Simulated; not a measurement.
# N2C2H8, PBE: a self-consistent calculation at fixed positions

Program: an electronic-structure code (development build), plane waves with its own PAW datasets. The system is an isolated atom, molecule or cluster in a periodic box.

## Input

Lengths are in Å, energies in eV and positions fractional. Keys for the starting density, mixing and convergence are left out.

```yaml
crystal:
  lattice:
    - [13.455639, 0.0, 0.0]
    - [0.0, 13.471992, 0.0]
    - [0.0, 0.0, 15.602764]
  atoms:
    - { symbol: "N", position: [0.544810387, 0.560816951, 0.52488525] }
    - { symbol: C, position: [0.469453157, 0.539408152, 0.584980802] }
    - { symbol: "N", position: [0.501611198, 0.556204203, 0.44065874] }
    - { symbol: C, position: [0.477957492, 0.44689458, 0.421020523] }
    - { symbol: H, position: [0.594559187, 0.50574831, 0.529678778] }
    - { symbol: H, position: [0.449378989, 0.46095183, 0.589213391] }
    - { symbol: H, position: [0.493941715, 0.558080802, 0.650352648] }
    - { symbol: H, position: [0.405440813, 0.577394279, 0.572297525] }
    - { symbol: H, position: [0.433846293, 0.59505135, 0.439303521] }
    - { symbol: H, position: [0.41740163, 0.423460111, 0.451256882] }
    - { symbol: H, position: [0.464372054, 0.441241765, 0.349647352] }
    - { symbol: H, position: [0.543499805, 0.40494865, 0.436052768] }
kpoints:
  mp_grid: { grid: [1, 1, 1], shift: [0.0, 0.0, 0.0] }
magnetization:
  spin_polarized: false
scf:
  occupations: { method: gaussian, width: 0.0802 }
  lower_state_search: "off"
hamiltonian:
  pseudopotentials: { kind: paw }
  xc: pbe
basis:
  ecutwfc: 420
```

## Result

- Free energy: -1396.6336 eV per cell, -116.3861 eV per atom (its zero depends on the PAW datasets)
- Energy extrapolated to zero smearing: -1396.6336 eV per cell
- Valence electrons: 26
- k-points at the start of the run: 1
- Spin: not polarised

Electrons near each atom are the smooth valence density's integral over a sphere (radii in Å: N 1.02, C 1.06, H 0.66). The spheres may overlap, only waves up to 11 Å⁻¹ are summed, and the values aren't ionic charges.

| Atom | Electrons |
|---|---|
| N 1 | 5.59 |
| C 2 | 4.90 |
| N 3 | 5.38 |
| C 4 | 4.68 |
| H 5 | 1.01 |
| H 6 | 0.89 |
| H 7 | 0.87 |
| H 8 | 0.97 |
| H 9 | 0.91 |
| H 10 | 1.02 |
| H 11 | 0.83 |
| H 12 | 0.90 |

Long-wave Fourier components of the smooth valence density, as its integral over the cell times exp(-iG·r), in electrons:

| h k l | d, Å | Re | Im |
|---|---|---|---|
| 0 0 1 | 15.603 | -22.8 | -0.85 |
| 0 1 0 | 13.472 | -23.6 | 3.15 |
| 1 0 0 | 13.456 | -24.5 | -0.92 |
| 0 1 1 | 10.197 | 19.3 | -2.33 |
| 0 1 -1 | 10.197 | 22.3 | -3.62 |
| 1 0 1 | 10.190 | 21.4 | 1.46 |
| 1 0 -1 | 10.190 | 21.5 | -0.36 |
| 1 1 0 | 9.520 | 21.8 | -2.13 |
| 1 -1 0 | 9.520 | 22.7 | 3.79 |
| 1 1 1 | 8.127 | -17.7 | 1.79 |
| 1 1 -1 | 8.127 | -20.5 | 2.84 |
| 1 -1 1 | 8.127 | -21.3 | -4.18 |
| 1 -1 -1 | 8.127 | -18.6 | -2.40 |
| 0 0 2 | 7.801 | 15.0 | 1.58 |

This state isn't known to be the ground state.
